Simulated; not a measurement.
# Cr4O6, r2SCAN +U: a self-consistent calculation at fixed positions

Program: an electronic-structure code (development build), plane waves with its own PAW datasets. The cell matches entry 1011067 of the Crystallography Open Database, at 1.000 times its volume per atom.

## Input

Lengths are in Å, energies in eV and positions fractional. Keys for the starting density, mixing and convergence are left out.

```yaml
crystal:
  lattice:
    - [5.35, 0.0, 0.0]
    - [3.06863, 4.38246, 0.0]
    - [3.06863, 1.59743, 4.08096]
  atoms:
    - { symbol: Cr, position: [0.1, 0.1, 0.1], spin: 3.0 }
    - { symbol: Cr, position: [0.4, 0.4, 0.4], spin: -3.0 }
    - { symbol: Cr, position: [0.9, 0.9, 0.9], spin: 3.0 }
    - { symbol: Cr, position: [0.6, 0.6, 0.6], spin: -3.0 }
    - { symbol: O, position: [0.7, 0.8, 0.25], spin: 0.0 }
    - { symbol: O, position: [0.25, 0.7, 0.8], spin: 0.0 }
    - { symbol: O, position: [0.8, 0.25, 0.7], spin: 0.0 }
    - { symbol: O, position: [0.3, 0.2, 0.75], spin: 0.0 }
    - { symbol: O, position: [0.75, 0.3, 0.2], spin: 0.0 }
    - { symbol: O, position: [0.2, 0.75, 0.3], spin: 0.0 }
kpoints:
  mp_grid: { grid: [5, 5, 5], shift: [0.0, 0.0, 0.0] }
magnetization:
  spin_polarized: true
scf:
  occupations: { method: fermi_dirac, width: 0.046 }
hamiltonian:
  pseudopotentials: { kind: paw }
  xc: r2scan
  hubbard:
    projectors: all-electron-ortho-atomic
    sites: [{ species: Cr, l: d, u_eff: 6.94 }]
basis:
  ecutwfc: 500
```

## Result

- Free energy: -16891.4756 eV per cell, -1689.1476 eV per atom (its zero depends on the PAW datasets)
- Energy extrapolated to zero smearing: -16891.4756 eV per cell
- Valence electrons: 92
- k-points at the start of the run: 23
- Spin: collinear
- Total spin moment of the cell: about 0.0 μB

Electrons near each atom are the smooth valence density's integral over a sphere (radii in Å: Cr 1.40, O 0.95). The spheres may overlap, only waves up to 11 Å⁻¹ are summed, and the values aren't ionic charges. The spin moments are the program's own, from other spheres that don't overlap.

| Atom | Electrons | Spin moment, μB |
|---|---|---|
| Cr 1 | 18.81 | 1.53 |
| Cr 2 | 18.81 | -1.53 |
| Cr 3 | 18.81 | 1.53 |
| Cr 4 | 18.81 | -1.53 |
| O 5 | 6.64 | 0.00 |
| O 6 | 6.64 | 0.00 |
| O 7 | 6.64 | 0.00 |
| O 8 | 6.64 | 0.00 |
| O 9 | 6.64 | 0.00 |
| O 10 | 6.64 | 0.00 |

Long-wave Fourier components of the smooth valence density, as its integral over the cell times exp(-iG·r), in electrons:

| h k l | d, Å | Re | Im |
|---|---|---|---|
| 0 1 1 | 3.620 | 21.9 | 0.00 |
| 1 0 1 | 3.620 | 21.9 | 0.00 |
| 1 1 0 | 3.620 | 21.9 | 0.00 |
| 1 2 1 | 2.659 | -35.4 | 0.00 |
| 1 1 2 | 2.659 | -35.4 | 0.00 |
| 2 1 1 | 2.659 | -35.4 | 0.00 |
| 1 0 -1 | 2.470 | 24.2 | 0.00 |
| 1 -1 0 | 2.470 | 24.2 | 0.00 |
| 0 1 -1 | 2.470 | 24.2 | 0.00 |
| 2 2 2 | 2.263 | -45.9 | 0.00 |
| 0 1 2 | 2.168 | -8.45 | 0.00 |
| 0 2 1 | 2.168 | 8.45 | 0.00 |
| 1 0 2 | 2.168 | 8.45 | 0.00 |
| 1 2 0 | 2.168 | -8.45 | 0.00 |

A later search on this cell and these settings reached a lower state, so the state above isn't the ground state.
